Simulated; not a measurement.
# Ge2Ca2Cu2, a composed functional: a self-consistent calculation at fixed positions

Program: an electronic-structure code (development build), plane waves with its own PAW datasets. The cell is a known structure type with other elements put in, at an estimated volume. It was generated, and needn't be a real material.

## Input

Lengths are in Å, energies in eV and positions fractional. Keys for the starting density, mixing and convergence are left out.

```yaml
crystal:
  lattice:
    - [4.25203126, 0.0, 0.0]
    - [0.0, 4.25203126, 0.0]
    - [0.0, 0.0, 7.22253245]
  atoms:
    - { symbol: Ge, position: [0.0, 0.5, 0.721] }
    - { symbol: Ge, position: [0.5, 0.0, 0.279] }
    - { symbol: Ca, position: [0.0, 0.5, 0.165] }
    - { symbol: Ca, position: [0.5, 0.0, 0.835] }
    - { symbol: Cu, position: [0.0, 0.0, 0.0] }
    - { symbol: Cu, position: [0.5, 0.5, 0.0] }
kpoints:
  mp_grid: { grid: [4, 4, 3], shift: [0.0, 0.0, 0.5] }
magnetization:
  spin_polarized: false
scf:
  occupations: { method: methfessel_paxton, width: 0.0175 }
  lower_state_search: "off"
hamiltonian:
  pseudopotentials: { kind: paw }
  xc: { exchange: { pbe: 0.65, slater: 0.35 }, correlation: pbesol }
basis:
  ecutwfc: 420
```

## Result

- Free energy: -25303.3521 eV per cell, -4217.2254 eV per atom (its zero depends on the PAW datasets)
- Energy extrapolated to zero smearing: -25303.3520 eV per cell
- Valence electrons: 86
- k-points at the start of the run: 12
- Spin: not polarised

Electrons near each atom are the smooth valence density's integral over a sphere (radii in Å: Ge 1.40, Ca 1.40, Cu 1.40). The spheres may overlap, only waves up to 11 Å⁻¹ are summed, and the values aren't ionic charges.

| Atom | Electrons |
|---|---|
| Ge 1 | 12.65 |
| Ge 2 | 12.65 |
| Ca 3 | 8.92 |
| Ca 4 | 8.92 |
| Cu 5 | 18.75 |
| Cu 6 | 18.75 |

Long-wave Fourier components of the smooth valence density, as the integral over the cell of the density times exp(-iG·r), in electrons:

| h k l | d, Å | Re | Im |
|---|---|---|---|
| 0 0 1 | 7.223 | 40.4 | 0.00 |
| 0 1 1 | 3.664 | 0.00 | -9.82 |
| 0 1 -1 | 3.664 | 0.00 | 9.82 |
| 1 0 1 | 3.664 | 0.00 | 9.82 |
| 1 0 -1 | 3.664 | 0.00 | -9.82 |
| 0 0 2 | 3.611 | 5.42 | 0.00 |
| 1 1 0 | 3.007 | -1.28 | 0.00 |
| 1 -1 0 | 3.007 | -1.28 | 0.00 |
| 1 1 1 | 2.776 | 26.0 | 0.00 |
| 1 1 -1 | 2.776 | 26.0 | 0.00 |
| 1 -1 1 | 2.776 | 26.0 | 0.00 |
| 1 -1 -1 | 2.776 | 26.0 | 0.00 |
| 0 1 2 | 2.752 | 0.00 | 15.7 |
| 0 1 -2 | 2.752 | 0.00 | -15.7 |

This state isn't known to be the ground state.
